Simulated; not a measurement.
# B2Rb6P3As, a composed functional: a self-consistent calculation at fixed positions

Program: an electronic-structure code (development build), plane waves with its own PAW datasets. The cell is a crystal's, with a point defect. It was generated, and needn't be a real material.

## Input

Lengths are in Å, energies in eV and positions fractional. Keys for the starting density, mixing and convergence are left out.

```yaml
crystal:
  lattice:
    - [4.706835, 4.544481, -0.006526]
    - [4.727513, -4.565841, -0.018185]
    - [3.291553, -0.018542, -8.664038]
  atoms:
    - { symbol: B, position: [0.210653, 0.799598, 0.748613] }
    - { symbol: B, position: [0.79671, 0.223078, 0.25464] }
    - { symbol: Rb, position: [0.15567, 0.855268, 0.257893] }
    - { symbol: Rb, position: [0.857452, 0.15272, 0.749695] }
    - { symbol: P, position: [0.09242, 0.663535, 0.642947] }
    - { symbol: As, position: [0.333673, 0.900292, 0.860841] }
    - { symbol: P, position: [0.897229, 0.344198, 0.362353] }
    - { symbol: P, position: [0.653443, 0.103034, 0.137794] }
    - { symbol: Rb, position: [0.336336, 0.243926, 0.489355] }
    - { symbol: Rb, position: [0.75329, 0.659918, 0.016958] }
    - { symbol: Rb, position: [0.661221, 0.757936, 0.519287] }
    - { symbol: Rb, position: [0.231575, 0.334746, 0.986422] }
kpoints:
  mp_grid: { grid: [3, 3, 2], shift: [0.0, 0.0, 0.0] }
magnetization:
  spin_polarized: false
scf:
  occupations: { method: fermi_dirac, width: 0.1341 }
  lower_state_search: "off"
hamiltonian:
  pseudopotentials: { kind: paw }
  xc: { exchange: r2scan, correlation: pbe }
basis:
  ecutwfc: 500
```

## Result

- Free energy: -27126.7554 eV per cell, -2260.5629 eV per atom (its zero depends on the PAW datasets)
- Energy extrapolated to zero smearing: -27126.7552 eV per cell
- Valence electrons: 90
- k-points at the start of the run: 10
- Spin: not polarised

Electrons near each atom are the smooth valence density's integral over a sphere (radii in Å: B 1.15, Rb 1.40, P 1.39, As 1.40). The spheres may overlap, only waves up to 11 Å⁻¹ are summed, and the values aren't ionic charges.

| Atom | Electrons |
|---|---|
| B 1 | 3.25 |
| B 2 | 3.03 |
| Rb 3 | 7.49 |
| Rb 4 | 7.49 |
| P 5 | 4.70 |
| As 6 | 14.52 |
| P 7 | 4.84 |
| P 8 | 4.55 |
| Rb 9 | 7.49 |
| Rb 10 | 7.49 |
| Rb 11 | 7.49 |
| Rb 12 | 7.49 |

Long-wave Fourier components of the smooth valence density, as its integral over the cell times exp(-iG·r), in electrons:

| h k l | d, Å | Re | Im |
|---|---|---|---|
| 0 0 1 | 8.655 | 5.85 | 7.88 |
| 0 1 0 | 6.344 | 13.0 | 5.22 |
| 1 0 0 | 6.323 | 1.02 | -8.59 |
| 0 1 1 | 5.897 | -3.23 | 9.33 |
| 1 0 1 | 5.867 | 6.81 | -8.14 |
| 1 1 1 | 4.656 | 6.99 | -5.76 |
| 0 1 -1 | 4.582 | 9.79 | -2.85 |
| 1 0 -1 | 4.580 | -9.99 | -2.01 |
| 1 -1 0 | 4.555 | -8.33 | -4.10 |
| 1 1 0 | 4.405 | -3.44 | -10.9 |
| 0 0 2 | 4.328 | 3.46 | 8.73 |
| 0 1 2 | 4.105 | -14.5 | 6.37 |
| 1 0 2 | 4.090 | 1.19 | -1.92 |
| 1 -1 -1 | 4.035 | -1.37 | 3.86 |

This state isn't known to be the ground state.
